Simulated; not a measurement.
# MnF2, LDA: a self-consistent calculation at fixed positions

Program: an electronic-structure code (development build), plane waves with its own PAW datasets. The cell is a known structure type with other elements put in, at an estimated volume. It was generated, and needn't be a real material.

## Input

Lengths are in Å, energies in eV and positions fractional. Keys for the starting density, mixing and convergence are left out.

```yaml
crystal:
  lattice:
    - [0.0, 2.49921, 2.49921]
    - [2.49921, 0.0, 2.49921]
    - [2.49921, 2.49921, 0.0]
  atoms:
    - { symbol: Mn, position: [0.0, 0.0, 0.0] }
    - { symbol: F, position: [0.25, 0.25, 0.25] }
    - { symbol: F, position: [0.75, 0.75, 0.75] }
kpoints:
  mp_grid: { grid: [6, 6, 6], shift: [0.0, 0.0, 0.0] }
magnetization:
  spin_polarized: false
scf:
  occupations: { method: methfessel_paxton, width: 0.0284 }
  lower_state_search: "off"
hamiltonian:
  pseudopotentials: { kind: paw }
  xc: lda
basis:
  ecutwfc: 420
```

## Result

- Free energy: -5426.6176 eV per cell, -1808.8725 eV per atom (its zero depends on the PAW datasets)
- Energy extrapolated to zero smearing: -5426.6175 eV per cell
- Valence electrons: 29
- k-points at the start of the run: 16
- Spin: not polarised

Electrons near each atom are the smooth valence density's integral over a sphere (radii in Å: Mn 1.40, F 0.96). The spheres may overlap, only waves up to 11 Å⁻¹ are summed, and the values aren't ionic charges.

| Atom | Electrons |
|---|---|
| Mn 1 | 14.33 |
| F 2 | 6.67 |
| F 3 | 6.67 |

Long-wave Fourier components of the smooth valence density, as its integral over the cell times exp(-iG·r), in electrons:

| h k l | d, Å | Re | Im |
|---|---|---|---|
| 0 0 1 | 2.886 | 10.1 | 0.00 |
| 0 1 0 | 2.886 | 10.1 | 0.00 |
| 1 0 0 | 2.886 | 10.1 | 0.00 |
| 1 1 1 | 2.886 | 10.1 | 0.00 |
| 0 1 1 | 2.499 | -0.44 | 0.00 |
| 1 0 1 | 2.499 | -0.44 | 0.00 |
| 1 1 0 | 2.499 | -0.44 | 0.00 |
| 0 1 -1 | 1.767 | 13.4 | 0.00 |
| 1 0 -1 | 1.767 | 13.4 | 0.00 |
| 1 1 2 | 1.767 | 13.4 | 0.00 |
| 1 2 1 | 1.767 | 13.4 | 0.00 |
| 1 -1 0 | 1.767 | 13.4 | 0.00 |
| 2 1 1 | 1.767 | 13.4 | 0.00 |
| 0 1 2 | 1.507 | 5.33 | 0.00 |

This state isn't known to be the ground state.
